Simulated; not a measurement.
# CoClSr2, PBE: a self-consistent calculation at fixed positions

Program: an electronic-structure code (development build), plane waves with its own PAW datasets. The cell is a known structure type with other elements put in, at an estimated volume. It was generated, and needn't be a real material.

## Input

Lengths are in Å, energies in eV and positions fractional. Keys for the starting density, mixing and convergence are left out.

```yaml
crystal:
  lattice:
    - [1.93722164, 3.35535989, 0.0]
    - [-1.93722164, 3.35535989, 0.0]
    - [0.0, -2.2369066, 6.94054084]
  atoms:
    - { symbol: Co, position: [0.5, 0.5, 0.5], spin: 3, spin_axis: [1.0, 0.0, 0.0] }
    - { symbol: Cl, position: [0.0, 0.0, 0.0] }
    - { symbol: Sr, position: [0.2308, 0.2308, 0.6924] }
    - { symbol: Sr, position: [0.7692, 0.7692, 0.3076] }
kpoints:
  mp_grid: { grid: [5, 5, 3], shift: [0.5, 0.5, 0.0] }
magnetization:
  noncollinear: true
  spin_orbit: false
  spin_spiral: { q: [0.0, 0.0, 0.5] }
scf:
  occupations: { method: gaussian, width: 0.0435 }
hamiltonian:
  pseudopotentials: { kind: paw }
  xc: pbe
basis:
  ecutwfc: 420
```

## Result

- Free energy: -13294.6522 eV per cell, -3323.6631 eV per atom (its zero depends on the PAW datasets)
- Energy extrapolated to zero smearing: -13294.6502 eV per cell
- Valence electrons: 44
- k-points at the start of the run: 24
- Spin: spinor wavefunctions

Electrons near each atom are the smooth valence density's integral over a sphere (radii in Å: Co 1.39, Cl 1.28, Sr 1.40). The spheres may overlap, only waves up to 11 Å⁻¹ are summed, and the values aren't ionic charges. The spin moments are the program's own, under a smooth weight round each atom that overlaps its neighbours', so an atom can show some of a neighbour's spin and they needn't add up to the total. Each is in the spiral's frame at its atom.

| Atom | Electrons | Spin moment (x, y, z), μB |
|---|---|---|
| Co 1 | 16.93 | 0.16, 0.00, 0.00 |
| Cl 2 | 6.25 | 0.00, 0.00, 0.00 |
| Sr 3 | 8.36 | -0.01, 0.00, 0.00 |
| Sr 4 | 8.36 | -0.01, 0.00, 0.00 |

Long-wave Fourier components of the smooth valence density, as its integral over the cell times exp(-iG·r), in electrons:

| h k l | d, Å | Re | Im |
|---|---|---|---|
| 0 0 1 | 6.941 | -15.9 | 0.00 |
| 0 0 2 | 3.470 | 9.74 | 0.00 |
| 0 1 0 | 3.313 | -8.11 | 0.00 |
| 1 1 -1 | 3.313 | -8.11 | 0.00 |
| 1 0 0 | 3.313 | -8.11 | 0.00 |
| 0 1 -1 | 3.194 | 7.30 | 0.00 |
| 1 1 0 | 3.194 | 7.27 | 0.00 |
| 1 0 -1 | 3.194 | 7.30 | 0.00 |
| 0 1 1 | 2.820 | 23.2 | 0.00 |
| 1 1 -2 | 2.820 | 23.2 | 0.00 |
| 1 0 1 | 2.820 | 23.2 | 0.00 |
| 0 1 -2 | 2.613 | -4.61 | 0.00 |
| 1 1 1 | 2.613 | -4.59 | 0.00 |
| 1 0 -2 | 2.613 | -4.61 | 0.00 |

This state isn't known to be the ground state.
